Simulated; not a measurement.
# Ru2Br2Al, PBE: a self-consistent calculation at fixed positions

Program: an electronic-structure code (development build), plane waves with its own PAW datasets. The cell is a known structure type with other elements put in, at an estimated volume. It was generated, and needn't be a real material.

## Input

Lengths are in Å, energies in eV and positions fractional. Keys for the starting density, mixing and convergence are left out.

```yaml
crystal:
  lattice:
    - [0.0, 4.453289, 0.0]
    - [4.453289, 0.0, 0.0]
    - [2.226645, 2.226645, -5.175042]
  atoms:
    - { symbol: Ru, position: [0.75, 0.25, 0.5] }
    - { symbol: Ru, position: [0.25, 0.75, 0.5] }
    - { symbol: Br, position: [0.375, 0.375, 0.25] }
    - { symbol: Br, position: [0.625, 0.625, 0.75] }
    - { symbol: Al, position: [0.0, 0.0, 0.0] }
kpoints:
  mp_grid: { grid: [5, 5, 4], shift: [0.5, 0.5, 0.5] }
magnetization:
  spin_polarized: false
scf:
  occupations: { method: gaussian, width: 0.0106 }
  lower_state_search: "off"
hamiltonian:
  pseudopotentials: { kind: paw }
  xc: pbe
basis:
  ecutwfc: 420
```

## Result

- Free energy: -17856.0169 eV per cell, -3571.2034 eV per atom (its zero depends on the PAW datasets)
- Energy extrapolated to zero smearing: -17856.0164 eV per cell
- Valence electrons: 49
- k-points at the start of the run: 30
- Spin: not polarised

Electrons near each atom are the smooth valence density's integral over a sphere (radii in Å: Ru 1.40, Br 1.40, Al 1.40). The spheres may overlap, only waves up to 11 Å⁻¹ are summed, and the values aren't ionic charges.

| Atom | Electrons |
|---|---|
| Ru 1 | 14.96 |
| Ru 2 | 14.96 |
| Br 3 | 6.28 |
| Br 4 | 6.28 |
| Al 5 | 1.62 |

Long-wave Fourier components of the smooth valence density, as its integral over the cell times exp(-iG·r), in electrons:

| h k l | d, Å | Re | Im |
|---|---|---|---|
| 0 0 1 | 5.175 | -25.0 | 0.00 |
| 0 1 0 | 4.091 | -4.79 | 0.00 |
| 0 1 1 | 4.091 | -4.79 | 0.00 |
| 1 0 0 | 4.091 | -4.79 | 0.00 |
| 1 0 1 | 4.091 | -4.79 | 0.00 |
| 1 -1 0 | 3.149 | -13.6 | 0.00 |
| 1 1 1 | 3.149 | -13.6 | 0.00 |
| 0 1 2 | 2.727 | 3.41 | 0.00 |
| 0 1 -1 | 2.727 | 3.40 | 0.00 |
| 1 0 2 | 2.727 | 3.41 | 0.00 |
| 1 0 -1 | 2.727 | 3.40 | 0.00 |
| 1 -1 1 | 2.690 | 17.6 | 0.00 |
| 1 1 0 | 2.690 | 17.6 | 0.00 |
| 1 1 2 | 2.690 | 17.6 | 0.00 |

This state isn't known to be the ground state.
